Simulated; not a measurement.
# Cl4Mg2Al, r2SCAN: a self-consistent calculation at fixed positions

Program: an electronic-structure code (development build), plane waves with its own PAW datasets. The cell is a crystal's, with a point defect. It was generated, and needn't be a real material.

## Input

Lengths are in Å, energies in eV and positions fractional. Keys for the starting density, mixing and convergence are left out.

```yaml
crystal:
  lattice:
    - [5.660438, 3.370602, -0.040134]
    - [-1.824605, 3.262855, 0.042425]
    - [3.675324, 0.094823, 6.235431]
  atoms:
    - { symbol: Cl, position: [0.058938, 0.609222, 0.223077] }
    - { symbol: Cl, position: [0.553684, 0.1073, 0.230158] }
    - { symbol: Cl, position: [0.456372, 0.87198, 0.763348] }
    - { symbol: Cl, position: [0.946175, 0.389728, 0.774663] }
    - { symbol: Mg, position: [0.995231, 0.997949, 0.999341] }
    - { symbol: Mg, position: [0.496393, 0.50772, 0.002476] }
    - { symbol: Al, position: [0.214097, 0.894771, 0.479923] }
kpoints:
  mp_grid: { grid: [3, 5, 3], shift: [0.0, 0.0, 0.5] }
magnetization:
  spin_polarized: false
scf:
  occupations: { method: fermi_dirac, width: 0.0313 }
  lower_state_search: "off"
hamiltonian:
  pseudopotentials: { kind: paw }
  xc: r2scan
basis:
  ecutwfc: 500
```

## Result

- Free energy: -8734.5553 eV per cell, -1247.7936 eV per atom (its zero depends on the PAW datasets)
- Energy extrapolated to zero smearing: -8734.5528 eV per cell
- Valence electrons: 51
- k-points at the start of the run: 23
- Spin: not polarised

Electrons near each atom are the smooth valence density's integral over a sphere (radii in Å: Cl 1.28, Mg 1.40, Al 1.40). The spheres may overlap, only waves up to 11 Å⁻¹ are summed, and the values aren't ionic charges.

| Atom | Electrons |
|---|---|
| Cl 1 | 6.29 |
| Cl 2 | 6.30 |
| Cl 3 | 6.24 |
| Cl 4 | 6.32 |
| Mg 5 | 8.88 |
| Mg 6 | 8.84 |
| Al 7 | 2.00 |

Long-wave Fourier components of the smooth valence density, as its integral over the cell times exp(-iG·r), in electrons:

| h k l | d, Å | Re | Im |
|---|---|---|---|
| 0 0 1 | 6.275 | 18.8 | -0.32 |
| 1 0 0 | 5.862 | 0.23 | -1.67 |
| 1 0 1 | 5.801 | -0.52 | 2.06 |
| 0 1 0 | 3.603 | 0.36 | 1.53 |
| 0 1 -1 | 3.559 | -0.61 | 0.09 |
| 1 0 -1 | 3.551 | 0.78 | 0.99 |
| 1 0 2 | 3.511 | 0.42 | -0.33 |
| 2 0 1 | 3.293 | 7.30 | 1.40 |
| 1 1 0 | 3.289 | 7.25 | -0.36 |
| 1 -1 1 | 3.212 | 7.09 | 1.39 |
| 0 0 2 | 3.138 | 0.69 | -0.41 |
| 2 0 0 | 2.931 | 24.0 | 0.02 |
| 1 1 1 | 2.929 | 24.1 | 0.50 |
| 2 0 2 | 2.901 | 1.03 | 0.54 |

This state isn't known to be the ground state.
